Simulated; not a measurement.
# Pr3Bi, PBE: a self-consistent calculation at fixed positions

Program: an electronic-structure code (development build), plane waves with its own PAW datasets. The cell is a known structure type with other elements put in, then strained and with its atoms displaced. It was generated, and needn't be a real material.

## Input

Lengths are in Å, energies in eV and positions fractional. Keys for the starting density, mixing and convergence are left out.

```yaml
crystal:
  lattice:
    - [4.959957, 0.11597, -0.005016]
    - [0.11597, 5.087189, 0.065276]
    - [-0.005016, 0.065276, 4.874888]
  atoms:
    - { symbol: Pr, position: [0.995973, 0.538133, 0.501613] }
    - { symbol: Pr, position: [0.489001, 0.990975, 0.470111] }
    - { symbol: Pr, position: [0.469241, 0.532312, 0.985766] }
    - { symbol: Bi, position: [0.021976, 0.017235, 0.035208] }
kpoints:
  mp_grid: { grid: [4, 4, 4], shift: [0.0, 0.0, 0.5] }
magnetization:
  spin_polarized: false
scf:
  occupations: { method: fermi_dirac }
  lower_state_search: "off"
hamiltonian:
  pseudopotentials: { kind: paw }
  xc: pbe
basis:
  ecutwfc: 420
```

## Result

- Free energy: -33200.3484 eV per cell, -8300.0871 eV per atom (its zero depends on the PAW datasets)
- Energy extrapolated to zero smearing: -33199.7868 eV per cell
- Valence electrons: 54
- k-points at the start of the run: 32
- Spin: not polarised

Electrons near each atom are the smooth valence density's integral over a sphere (radii in Å: Pr 1.40, Bi 1.40). The spheres may overlap, only waves up to 11 Å⁻¹ are summed, and the values aren't ionic charges.

| Atom | Electrons |
|---|---|
| Pr 1 | 10.53 |
| Pr 2 | 10.54 |
| Pr 3 | 10.53 |
| Bi 4 | 12.96 |

Long-wave Fourier components of the smooth valence density, as its integral over the cell times exp(-iG·r), in electrons:

| h k l | d, Å | Re | Im |
|---|---|---|---|
| 0 1 0 | 5.082 | 2.70 | 3.45 |
| 1 0 0 | 4.956 | 2.40 | -3.83 |
| 0 0 1 | 4.874 | 2.17 | -3.36 |
| 1 1 0 | 3.633 | 2.42 | -1.77 |
| 0 1 1 | 3.565 | 2.03 | -5.68 |
| 1 0 -1 | 3.480 | 2.46 | -0.99 |
| 0 1 -1 | 3.472 | 2.60 | 2.29 |
| 1 0 1 | 3.470 | 1.96 | -3.45 |
| 1 -1 0 | 3.469 | 2.20 | 0.53 |
| 1 1 1 | 2.936 | 22.7 | -2.56 |
| 1 1 -1 | 2.890 | 23.2 | -2.12 |
| 1 -1 -1 | 2.853 | 22.3 | 3.49 |
| 1 -1 1 | 2.800 | 21.2 | 2.82 |
| 0 2 0 | 2.541 | 18.1 | -4.60 |

This state isn't known to be the ground state.
